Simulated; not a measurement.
# Li2Mn2Ti2O8, PBE +U: a self-consistent calculation at fixed positions

Program: an electronic-structure code (development build), plane waves with its own PAW datasets. The cell is a known structure type with other elements put in, at an estimated volume. It was generated, and needn't be a real material.

## Input

Lengths are in Å, energies in eV and positions fractional. Keys for the starting density, mixing and convergence are left out.

```yaml
crystal:
  lattice:
    - [2.94053854, 4.45968035, 0.0]
    - [2.94053854, -4.45968035, 0.0]
    - [0.0, 0.0, -6.4921405]
  atoms:
    - { symbol: Li, position: [0.6637, 0.3363, 0.75] }
    - { symbol: Li, position: [0.3363, 0.6637, 0.25] }
    - { symbol: Mn, position: [0.0, 0.0, 0.0] }
    - { symbol: Mn, position: [0.0, 0.0, 0.5] }
    - { symbol: Ti, position: [0.35663, 0.64337, 0.75] }
    - { symbol: Ti, position: [0.64337, 0.35663, 0.25] }
    - { symbol: O, position: [0.72025, 0.76075, 0.75] }
    - { symbol: O, position: [0.27975, 0.23925, 0.25] }
    - { symbol: O, position: [0.76075, 0.72025, 0.25] }
    - { symbol: O, position: [0.23925, 0.27975, 0.75] }
    - { symbol: O, position: [0.246, 0.754, 0.96772] }
    - { symbol: O, position: [0.754, 0.246, 0.46772] }
    - { symbol: O, position: [0.754, 0.246, 0.03228] }
    - { symbol: O, position: [0.246, 0.754, 0.53228] }
kpoints:
  mp_grid: { grid: [4, 4, 3], shift: [0.0, 0.0, 0.0] }
magnetization:
  spin_polarized: true
scf:
  occupations: { method: fermi_dirac, width: 0.0289 }
hamiltonian:
  pseudopotentials: { kind: paw }
  xc: pbe
  hubbard:
    projectors: all-electron-ortho-atomic
    sites:
      - { species: Mn, l: d, u_eff: 4.84 }
      - { species: Ti, l: d, u_eff: 5.27 }
basis:
  ecutwfc: 420
```

## Result

- Free energy: -17742.9483 eV per cell, -1267.3534 eV per atom (its zero depends on the PAW datasets)
- Energy extrapolated to zero smearing: -17742.9393 eV per cell
- Valence electrons: 108
- k-points at the start of the run: 14
- Spin: collinear
- Total spin moment of the cell: about 8.0 μB

Electrons near each atom are the smooth valence density's integral over a sphere (radii in Å: Li 1.40, Mn 1.40, Ti 1.40, O 0.95). The spheres may overlap, only waves up to 11 Å⁻¹ are summed, and the values aren't ionic charges. The spin moments are the program's own, from other spheres that don't overlap.

| Atom | Electrons | Spin moment, μB |
|---|---|---|
| Li 1 | 3.14 | 0.00 |
| Li 2 | 3.14 | 0.00 |
| Mn 3 | 13.86 | 4.09 |
| Mn 4 | 13.86 | 4.09 |
| Ti 5 | 13.16 | 0.05 |
| Ti 6 | 13.16 | 0.05 |
| O 7 | 5.72 | -0.11 |
| O 8 | 5.72 | -0.11 |
| O 9 | 5.72 | -0.11 |
| O 10 | 5.72 | -0.11 |
| O 11 | 5.73 | -0.17 |
| O 12 | 5.73 | -0.17 |
| O 13 | 5.73 | -0.17 |
| O 14 | 5.73 | -0.17 |

Long-wave Fourier components of the smooth valence density, as its integral over the cell times exp(-iG·r), in electrons:

| h k l | d, Å | Re | Im |
|---|---|---|---|
| 0 1 0 | 4.910 | 10.3 | 0.00 |
| 1 0 0 | 4.910 | 10.3 | 0.00 |
| 1 -1 0 | 4.460 | 17.3 | 0.00 |
| 0 1 1 | 3.916 | -14.0 | 0.00 |
| 0 1 -1 | 3.916 | 14.0 | 0.00 |
| 1 0 1 | 3.916 | 14.0 | 0.00 |
| 1 0 -1 | 3.916 | -14.0 | 0.00 |
| 1 -1 1 | 3.676 | -17.1 | 0.00 |
| 1 -1 -1 | 3.676 | 17.1 | 0.00 |
| 0 0 2 | 3.246 | 0.75 | 0.00 |
| 1 1 0 | 2.941 | 38.0 | 0.00 |
| 0 1 2 | 2.708 | 30.7 | 0.00 |
| 0 1 -2 | 2.708 | 30.7 | 0.00 |
| 1 0 2 | 2.708 | 30.7 | 0.00 |

This state isn't known to be the ground state.
